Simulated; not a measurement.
# CdCrF6, PBE +U: a self-consistent calculation at fixed positions

Program: an electronic-structure code (development build), plane waves with its own PAW datasets. The cell is strained, with displaced atoms. It was generated, and needn't be a real material.

## Input

Lengths are in Å, energies in eV and positions fractional. Keys for the starting density, mixing and convergence are left out.

```yaml
crystal:
  lattice:
    - [2.511661, 4.343343, 0.003011]
    - [-2.506278, 4.340236, -0.001111]
    - [0.001969, -2.893525, 4.564678]
  atoms:
    - { symbol: Cd, position: [0.447262, 0.538466, 0.492266] }
    - { symbol: Cr, position: [0.01515, 0.010819, 0.009311] }
    - { symbol: F, position: [0.220136, 0.643256, 0.809054] }
    - { symbol: F, position: [0.940649, 0.188098, 0.754031] }
    - { symbol: F, position: [0.607592, 0.940112, 0.777523] }
    - { symbol: F, position: [0.803739, 0.351459, 0.206925] }
    - { symbol: F, position: [0.064033, 0.775934, 0.244025] }
    - { symbol: F, position: [0.422766, 0.053431, 0.224376] }
kpoints:
  mp_grid: { grid: [4, 4, 4], shift: [0.0, 0.0, 0.0] }
magnetization:
  spin_polarized: true
scf:
  occupations: { method: gaussian, width: 0.1062 }
hamiltonian:
  pseudopotentials: { kind: paw }
  xc: pbe
  hubbard:
    projectors: all-electron-ortho-atomic
    sites: [{ species: Cr, l: d, u_eff: 1.4 }]
basis:
  ecutwfc: 420
```

## Result

- Free energy: -16482.2416 eV per cell, -2060.2802 eV per atom (its zero depends on the PAW datasets)
- Energy extrapolated to zero smearing: -16482.2416 eV per cell
- Valence electrons: 76
- k-points at the start of the run: 36
- Spin: collinear
- Total spin moment of the cell: about 2.0 μB

Electrons near each atom are the smooth valence density's integral over a sphere (radii in Å: Cd 1.40, Cr 1.40, F 0.96). The spheres may overlap, only waves up to 11 Å⁻¹ are summed, and the values aren't ionic charges. The spin moments are the program's own, from other spheres that don't overlap.

| Atom | Electrons | Spin moment, μB |
|---|---|---|
| Cd 1 | 18.80 | 0.00 |
| Cr 2 | 15.76 | 1.45 |
| F 3 | 6.79 | 0.01 |
| F 4 | 6.71 | 0.00 |
| F 5 | 6.71 | 0.01 |
| F 6 | 6.79 | 0.01 |
| F 7 | 6.77 | -0.01 |
| F 8 | 6.71 | 0.03 |

Eigenvalues of the Hubbard occupation matrices (spin up; spin down):

- Cr 2 3d: 0.30 0.32 0.36 0.96 0.97; 0.15 0.17 0.22 0.27 0.31

Long-wave Fourier components of the smooth valence density, as its integral over the cell times exp(-iG·r), in electrons:

| h k l | d, Å | Re | Im |
|---|---|---|---|
| 0 0 1 | 4.565 | 1.31 | -1.63 |
| 1 0 0 | 4.145 | 0.04 | -5.58 |
| 1 1 -1 | 4.138 | -2.21 | -2.77 |
| 0 1 0 | 4.138 | 2.93 | 3.58 |
| 0 1 -1 | 3.669 | 25.8 | -5.01 |
| 1 1 0 | 3.668 | 27.7 | 0.92 |
| 1 0 -1 | 3.667 | 24.3 | 3.54 |
| 1 0 1 | 2.692 | 19.6 | 2.77 |
| 1 1 -2 | 2.688 | 24.2 | -1.77 |
| 0 1 1 | 2.687 | 18.9 | -2.00 |
| 1 -1 0 | 2.509 | 2.19 | 7.82 |
| 2 1 -1 | 2.509 | 7.89 | 3.37 |
| 1 2 -1 | 2.506 | 5.69 | -5.30 |
| 0 1 -2 | 2.318 | -4.13 | 4.50 |

This state isn't known to be the ground state.
